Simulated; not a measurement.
# Co3TbSb2, a composed functional +U: a self-consistent calculation at fixed positions

Program: an electronic-structure code (development build), plane waves with its own PAW datasets. The cell is a known structure type with other elements put in, at an estimated volume. It was generated, and needn't be a real material.

## Input

Lengths are in Å, energies in eV and positions fractional. Keys for the starting density, mixing and convergence are left out.

```yaml
crystal:
  lattice:
    - [4.732549, 8.197014, 0.0]
    - [-4.732549, 8.197014, 0.0]
    - [0.0, 0.0, 4.363633]
  atoms:
    - { symbol: Co, position: [0.5, 0.5, 0.5] }
    - { symbol: Co, position: [0.5, 0.0, 0.5] }
    - { symbol: Co, position: [0.0, 0.5, 0.5] }
    - { symbol: Tb, position: [0.0, 0.0, 0.0] }
    - { symbol: Sb, position: [0.3333, 0.3334, 0.0] }
    - { symbol: Sb, position: [0.6666, 0.6667, 0.0] }
kpoints:
  mp_grid: { grid: [3, 3, 4], shift: [0.0, 0.0, 0.0] }
magnetization:
  spin_polarized: false
scf:
  occupations: { method: fermi_dirac, width: 0.1474 }
hamiltonian:
  pseudopotentials: { kind: paw }
  xc: { exchange: r2scan, correlation: pbe }
  hubbard:
    projectors: all-electron-ortho-atomic
    sites:
      - { species: Co, l: d, u: 5.3, j: 0.72 }
      - { species: Tb, l: f, u: 3.35, j: 0.59 }
basis:
  ecutwfc: 500
```

## Result

- Free energy: -38314.8909 eV per cell, -6385.8152 eV per atom (its zero depends on the PAW datasets)
- Energy extrapolated to zero smearing: -38314.5445 eV per cell
- Valence electrons: 100
- k-points at the start of the run: 19 (the crystal's symmetry wasn't imposed)
- Spin: not polarised

Electrons near each atom are the smooth valence density's integral over a sphere (radii in Å: Co 1.39, Tb 1.40, Sb 1.40). The spheres may overlap, only waves up to 11 Å⁻¹ are summed, and the values aren't ionic charges.

| Atom | Electrons |
|---|---|
| Co 1 | 15.67 |
| Co 2 | 15.67 |
| Co 3 | 15.67 |
| Tb 4 | 16.49 |
| Sb 5 | 12.79 |
| Sb 6 | 12.79 |

Eigenvalues of the Hubbard occupation matrices (for one spin):

- Co 1 3d: 0.05 0.88 0.99 1.00 1.00
- Co 2 3d: 0.05 0.88 0.99 1.00 1.00
- Co 3 3d: 0.05 0.88 0.99 1.00 1.00
- Tb 4 4f: 0.08 0.11 0.11 1.00 1.00 1.00 1.00

Long-wave Fourier components of the smooth valence density, as its integral over the cell times exp(-iG·r), in electrons:

| h k l | d, Å | Re | Im |
|---|---|---|---|
| 0 1 0 | 8.197 | -12.9 | 0.00 |
| 1 0 0 | 8.197 | -12.9 | 0.00 |
| 1 1 0 | 8.197 | -12.9 | 0.00 |
| 1 -1 0 | 4.732 | 23.6 | 0.01 |
| 1 2 0 | 4.732 | 23.6 | -0.01 |
| 2 1 0 | 4.732 | 23.6 | 0.01 |
| 0 0 1 | 4.364 | -6.69 | 0.00 |
| 0 2 0 | 4.098 | 45.6 | 0.01 |
| 2 0 0 | 4.098 | 45.6 | -0.01 |
| 2 2 0 | 4.098 | 45.6 | 0.00 |
| 0 1 1 | 3.852 | 16.3 | 0.00 |
| 0 1 -1 | 3.852 | 16.5 | 0.00 |
| 1 0 1 | 3.852 | 16.3 | 0.00 |
| 1 0 -1 | 3.852 | 16.5 | 0.00 |

This state isn't known to be the ground state.
